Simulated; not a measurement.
# Ge4Ag4La4, RPBE: a self-consistent calculation at fixed positions

Program: an electronic-structure code (development build), plane waves with its own PAW datasets. The cell is a slab in vacuum. It was generated, and needn't be a real material.

## Input

Lengths are in Å, energies in eV and positions fractional. Keys for the starting density, mixing and convergence are left out.

```yaml
crystal:
  lattice:
    - [7.970254, 0.0, 0.0]
    - [-0.059576, -4.425228, 0.0]
    - [0.0, 0.0, 15.930041]
  atoms:
    - { symbol: Ge, position: [0.472808, 0.402332, 0.037827] }
    - { symbol: Ge, position: [0.455807, 0.852477, 0.284828] }
    - { symbol: Ge, position: [0.967508, 0.847272, 0.112594] }
    - { symbol: Ge, position: [0.952025, 0.352786, 0.362877] }
    - { symbol: Ag, position: [0.002375, 0.404558, 0.043426] }
    - { symbol: Ag, position: [0.992397, 0.890148, 0.278582] }
    - { symbol: Ag, position: [0.51893, 0.876137, 0.123356] }
    - { symbol: Ag, position: [0.486357, 0.348188, 0.364283] }
    - { symbol: La, position: [0.240131, 0.400187, 0.199611] }
    - { symbol: La, position: [0.251592, 0.835922, 0.453774] }
    - { symbol: La, position: [0.772986, 0.356128, 0.194413] }
    - { symbol: La, position: [0.740374, 0.877192, 0.43759] }
kpoints:
  mp_grid: { grid: [3, 4, 1], shift: [0.5, 0.5, 0.0] }
magnetization:
  spin_polarized: false
scf:
  occupations: { method: methfessel_paxton, width: 0.1199 }
  lower_state_search: "off"
hamiltonian:
  pseudopotentials: { kind: paw }
  xc: rpbe
basis:
  ecutwfc: 420
```

## Result

- Free energy: -72636.2923 eV per cell, -6053.0244 eV per atom (its zero depends on the PAW datasets)
- Energy extrapolated to zero smearing: -72636.2918 eV per cell
- Valence electrons: 176
- k-points at the start of the run: 6
- Spin: not polarised

Electrons near each atom are the smooth valence density's integral over a sphere (radii in Å: Ge 1.40, Ag 1.40, La 1.40). The spheres may overlap, only waves up to 11 Å⁻¹ are summed, and the values aren't ionic charges.

| Atom | Electrons |
|---|---|
| Ge 1 | 12.64 |
| Ge 2 | 13.05 |
| Ge 3 | 13.15 |
| Ge 4 | 13.01 |
| Ag 5 | 18.16 |
| Ag 6 | 18.28 |
| Ag 7 | 18.17 |
| Ag 8 | 18.22 |
| La 9 | 8.22 |
| La 10 | 8.14 |
| La 11 | 8.29 |
| La 12 | 8.20 |

Long-wave Fourier components of the smooth valence density, as the integral over the cell of the density times exp(-iG·r), in electrons:

| h k l | d, Å | Re | Im |
|---|---|---|---|
| 0 0 1 | 15.930 | 14.8 | -114 |
| 1 0 0 | 7.970 | 1.15 | 1.86 |
| 0 0 2 | 7.965 | -4.05 | -3.05 |
| 1 0 1 | 7.127 | 8.31 | 0.07 |
| 1 0 -1 | 7.127 | 3.47 | 1.35 |
| 1 0 2 | 5.634 | 0.34 | -4.30 |
| 1 0 -2 | 5.634 | -2.67 | 3.62 |
| 0 0 3 | 5.310 | 22.3 | -39.2 |
| 0 1 0 | 4.425 | -3.02 | 3.19 |
| 1 0 3 | 4.419 | 9.82 | 3.35 |
| 1 0 -3 | 4.419 | -3.15 | -8.42 |
| 0 1 1 | 4.264 | -4.58 | -8.00 |
| 0 1 -1 | 4.264 | -18.6 | 5.72 |
| 2 0 0 | 3.985 | 75.1 | 20.9 |

This state isn't known to be the ground state.
